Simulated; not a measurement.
# Hf2I2, PBEsol: a self-consistent calculation at fixed positions

Program: an electronic-structure code (development build), plane waves with its own PAW datasets. The cell is a known structure type with other elements put in, at an estimated volume. It was generated, and needn't be a real material.

## Input

Lengths are in Å, energies in eV and positions fractional. Keys for the starting density, mixing and convergence are left out.

```yaml
crystal:
  lattice:
    - [4.699448, 0.0, 0.0]
    - [2.349724, -6.305233, 0.0]
    - [0.0, 0.0, -4.8435]
  atoms:
    - { symbol: Hf, position: [0.3986, 0.2028, 0.75] }
    - { symbol: Hf, position: [0.6014, 0.7972, 0.25] }
    - { symbol: I, position: [0.1443, 0.7114, 0.75] }
    - { symbol: I, position: [0.8557, 0.2886, 0.25] }
kpoints:
  mp_grid: { grid: [4, 3, 4], shift: [0.0, 0.5, 0.5] }
magnetization:
  spin_polarized: false
scf:
  occupations: { method: methfessel_paxton, width: 0.0134 }
  lower_state_search: "off"
hamiltonian:
  pseudopotentials: { kind: paw }
  xc: pbesol
basis:
  ecutwfc: 420
```

## Result

- Free energy: -46057.1158 eV per cell, -11514.2790 eV per atom (its zero depends on the PAW datasets)
- Energy extrapolated to zero smearing: -46057.1158 eV per cell
- Valence electrons: 86
- k-points at the start of the run: 14
- Spin: not polarised

Electrons near each atom are the smooth valence density's integral over a sphere (radii in Å: Hf 1.40, I 1.40). The spheres may overlap, only waves up to 11 Å⁻¹ are summed, and the values aren't ionic charges.

| Atom | Electrons |
|---|---|
| Hf 1 | 23.60 |
| Hf 2 | 23.60 |
| I 3 | 15.00 |
| I 4 | 15.00 |

Long-wave Fourier components of the smooth valence density, as its integral over the cell times exp(-iG·r), in electrons:

| h k l | d, Å | Re | Im |
|---|---|---|---|
| 0 1 0 | 6.305 | 6.59 | 0.00 |
| 1 0 0 | 4.404 | -17.8 | 0.00 |
| 1 1 0 | 4.404 | -17.8 | 0.00 |
| 0 1 1 | 3.841 | 14.4 | 0.00 |
| 0 1 -1 | 3.841 | -14.4 | 0.00 |
| 1 0 1 | 3.258 | 38.5 | 0.00 |
| 1 0 -1 | 3.258 | -38.5 | 0.00 |
| 1 1 1 | 3.258 | -38.5 | 0.00 |
| 1 1 -1 | 3.258 | 38.5 | 0.00 |
| 0 2 0 | 3.153 | -47.8 | 0.00 |
| 1 2 0 | 3.133 | -7.46 | 0.00 |
| 1 -1 0 | 3.133 | -7.47 | 0.00 |
| 0 2 1 | 2.642 | 25.9 | 0.00 |
| 0 2 -1 | 2.642 | -25.9 | 0.00 |

This state isn't known to be the ground state.
